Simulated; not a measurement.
# W2Br6, revPBE0: a self-consistent calculation at fixed positions

Program: an electronic-structure code (development build), plane waves with its own PAW datasets. The cell is a known structure type with other elements put in, at an estimated volume. It was generated, and needn't be a real material.

## Input

Lengths are in Å, energies in eV and positions fractional. Keys for the starting density, mixing and convergence are left out.

```yaml
crystal:
  lattice:
    - [3.204625, 5.126242, 0.0]
    - [3.204625, -5.126242, 0.0]
    - [4.346191, 0.0, -6.30017]
  atoms:
    - { symbol: W, position: [0.1417, 0.8583, 0.0] }
    - { symbol: W, position: [0.8583, 0.1417, 0.0] }
    - { symbol: Br, position: [0.672, 0.332, 0.777] }
    - { symbol: Br, position: [0.668, 0.328, 0.223] }
    - { symbol: Br, position: [0.328, 0.668, 0.223] }
    - { symbol: Br, position: [0.332, 0.672, 0.777] }
    - { symbol: Br, position: [0.008, 0.008, 0.726] }
    - { symbol: Br, position: [0.992, 0.992, 0.274] }
kpoints:
  mp_grid: { grid: [2, 2, 2], shift: [0, 0, 0] }
magnetization:
  spin_polarized: false
scf:
  occupations: { method: fermi_dirac }
hamiltonian:
  pseudopotentials: { kind: paw }
  xc: revpbe0
basis:
  ecutwfc: 420
```

## Result

The hybrid ran on the mesh above. Its free energy and density were then corrected to a 4×4×3 mesh, by adding the change that a revPBE run showed between the two meshes.

- Free energy: -37511.5403 eV per cell, -4688.9425 eV per atom (its zero depends on the PAW datasets)
- Valence electrons: 70
- k-points at the start of the run: 6
- Spin: not polarised

Electrons near each atom are the smooth valence density's integral over a sphere (radii in Å: W 1.40, Br 1.40). The spheres may overlap, only waves up to 11 Å⁻¹ are summed, and the values aren't ionic charges.

| Atom | Electrons |
|---|---|
| W 1 | 12.26 |
| W 2 | 12.26 |
| Br 3 | 6.18 |
| Br 4 | 6.18 |
| Br 5 | 6.18 |
| Br 6 | 6.18 |
| Br 7 | 6.20 |
| Br 8 | 6.20 |

Long-wave Fourier components of the smooth valence density, as its integral over the cell times exp(-iG·r), in electrons:

| h k l | d, Å | Re | Im |
|---|---|---|---|
| 0 0 1 | 6.300 | 25.8 | 0.00 |
| 0 1 1 | 5.237 | 11.0 | 0.00 |
| 1 0 1 | 5.237 | 11.0 | 0.00 |
| 1 -1 0 | 5.126 | -5.21 | 0.00 |
| 0 1 0 | 4.691 | 13.3 | 0.00 |
| 1 0 0 | 4.691 | 13.3 | 0.00 |
| 1 -1 1 | 3.976 | -6.39 | 0.00 |
| 1 -1 -1 | 3.976 | -6.39 | 0.00 |
| 0 1 2 | 3.583 | 10.3 | 0.00 |
| 1 0 2 | 3.583 | 10.3 | 0.00 |
| 1 1 1 | 3.153 | 17.5 | 0.00 |
| 0 0 2 | 3.150 | -2.17 | 0.00 |
| 0 1 -1 | 3.089 | 7.37 | 0.00 |
| 1 0 -1 | 3.089 | 7.37 | 0.00 |

This state isn't known to be the ground state.
